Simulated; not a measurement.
# TbSe, PBE: a self-consistent calculation at fixed positions

Program: an electronic-structure code (development build), plane waves with its own PAW datasets. The cell matches entry 9008739 of the Crystallography Open Database, at 1.041 times its volume per atom.

## Input

Lengths are in Å, energies in eV and positions fractional. Keys for the starting density, mixing and convergence are left out.

```yaml
crystal:
  lattice:
    - [0.0, 2.909516, 2.909516]
    - [2.909516, 0.0, 2.909516]
    - [2.909516, 2.909516, 0.0]
  atoms:
    - { symbol: Tb, position: [0.0, 0.0, 0.0] }
    - { symbol: Se, position: [0.5, 0.5, 0.5] }
kpoints:
  mp_grid: { grid: [5, 5, 5], shift: [0.0, 0.0, 0.0] }
magnetization:
  spin_polarized: false
scf:
  occupations: { method: fermi_dirac }
  lower_state_search: "off"
hamiltonian:
  pseudopotentials: { kind: paw }
  xc: pbe
basis:
  ecutwfc: 420
```

## Result

- Free energy: -15411.8663 eV per cell, -7705.9331 eV per atom (its zero depends on the PAW datasets)
- Energy extrapolated to zero smearing: -15411.4580 eV per cell
- Valence electrons: 35
- k-points at the start of the run: 10
- Spin: not polarised

Electrons near each atom are the smooth valence density's integral over a sphere (radii in Å: Tb 1.40, Se 1.40). The spheres may overlap, only waves up to 11 Å⁻¹ are summed, and the values aren't ionic charges.

| Atom | Electrons |
|---|---|
| Tb 1 | 16.86 |
| Se 2 | 15.16 |

Long-wave Fourier components of the smooth valence density, as its integral over the cell times exp(-iG·r), in electrons:

| h k l | d, Å | Re | Im |
|---|---|---|---|
| 0 1 0 | 3.360 | 0.93 | 0.00 |
| 1 0 0 | 3.360 | 0.93 | 0.00 |
| 0 0 1 | 3.360 | 0.93 | 0.00 |
| 1 1 1 | 3.360 | 0.93 | 0.00 |
| 0 1 1 | 2.909 | 22.1 | 0.00 |
| 1 0 1 | 2.909 | 22.1 | 0.00 |
| 1 1 0 | 2.909 | 22.1 | 0.00 |
| 0 1 -1 | 2.057 | 16.0 | 0.00 |
| 1 0 -1 | 2.057 | 16.0 | 0.00 |
| 1 1 2 | 2.057 | 16.0 | 0.00 |
| 1 2 1 | 2.057 | 16.0 | 0.00 |
| 1 -1 0 | 2.057 | 16.0 | 0.00 |
| 2 1 1 | 2.057 | 16.0 | 0.00 |
| 0 1 2 | 1.754 | -0.33 | 0.00 |

This state isn't known to be the ground state.
